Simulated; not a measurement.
# Te4Zn2I2, PBE with spin-orbit coupling: a self-consistent calculation at fixed positions

Program: an electronic-structure code (development build), plane waves with its own PAW datasets. The cell is a known structure type with other elements put in, at an estimated volume. It was generated, and needn't be a real material.

## Input

Lengths are in Å, energies in eV and positions fractional. Keys for the starting density, mixing and convergence are left out.

```yaml
crystal:
  lattice:
    - [4.067942, 0.0, 0.0]
    - [0.0, 12.616035, 0.0]
    - [0.0, 0.0, 4.754958]
  atoms:
    - { symbol: Te, position: [0.5, 0.08158, 0.19745] }
    - { symbol: Te, position: [0.5, 0.41842, 0.19745] }
    - { symbol: Te, position: [0.5, 0.91842, 0.80255] }
    - { symbol: Te, position: [0.5, 0.58158, 0.80255] }
    - { symbol: Zn, position: [0.0, 0.0, 0.5] }
    - { symbol: Zn, position: [0.0, 0.5, 0.5] }
    - { symbol: I, position: [0.0, 0.25, 0.73103] }
    - { symbol: I, position: [0.0, 0.75, 0.26897] }
kpoints:
  mp_grid: { grid: [5, 2, 4], shift: [0.5, 0.0, 0.5] }
magnetization:
  noncollinear: true
  spin_orbit: true
scf:
  occupations: { method: gaussian, width: 0.1079 }
hamiltonian:
  pseudopotentials: { kind: paw_fr }
  xc: pbe
basis:
  ecutwfc: 420
```

## Result

- Free energy: -49601.4923 eV per cell, -6200.1865 eV per atom (its zero depends on the PAW datasets)
- Energy extrapolated to zero smearing: -49601.4730 eV per cell
- Valence electrons: 122
- k-points at the start of the run: 12
- Spin: spinor wavefunctions, with every site's spin moment under 0.01 μB

Electrons near each atom are the smooth valence density's integral over a sphere (radii in Å: Te 1.40, Zn 1.40, I 1.40). The spheres may overlap, only waves up to 11 Å⁻¹ are summed, and the values aren't ionic charges.

| Atom | Electrons |
|---|---|
| Te 1 | 14.05 |
| Te 2 | 14.05 |
| Te 3 | 14.05 |
| Te 4 | 14.05 |
| Zn 5 | 11.17 |
| Zn 6 | 11.17 |
| I 7 | 15.04 |
| I 8 | 15.04 |

Long-wave Fourier components of the smooth valence density, as its integral over the cell times exp(-iG·r), in electrons:

| h k l | d, Å | Re | Im |
|---|---|---|---|
| 0 2 0 | 6.308 | 20.6 | 0.00 |
| 0 0 1 | 4.755 | -7.22 | 0.00 |
| 0 1 1 | 4.449 | 3.56 | 0.00 |
| 0 1 -1 | 4.449 | -3.56 | 0.00 |
| 1 0 0 | 4.068 | -1.99 | 0.00 |
| 0 2 1 | 3.797 | -8.47 | 0.00 |
| 0 2 -1 | 3.797 | -8.47 | 0.00 |
| 1 2 0 | 3.419 | -26.1 | 0.00 |
| 1 -2 0 | 3.419 | -26.1 | 0.00 |
| 0 4 0 | 3.154 | 20.6 | 0.00 |
| 0 3 1 | 3.150 | -58.0 | 0.00 |
| 0 3 -1 | 3.150 | 58.0 | 0.00 |
| 1 0 1 | 3.091 | -32.0 | 0.00 |
| 1 0 -1 | 3.091 | -32.0 | 0.00 |

This state isn't known to be the ground state.
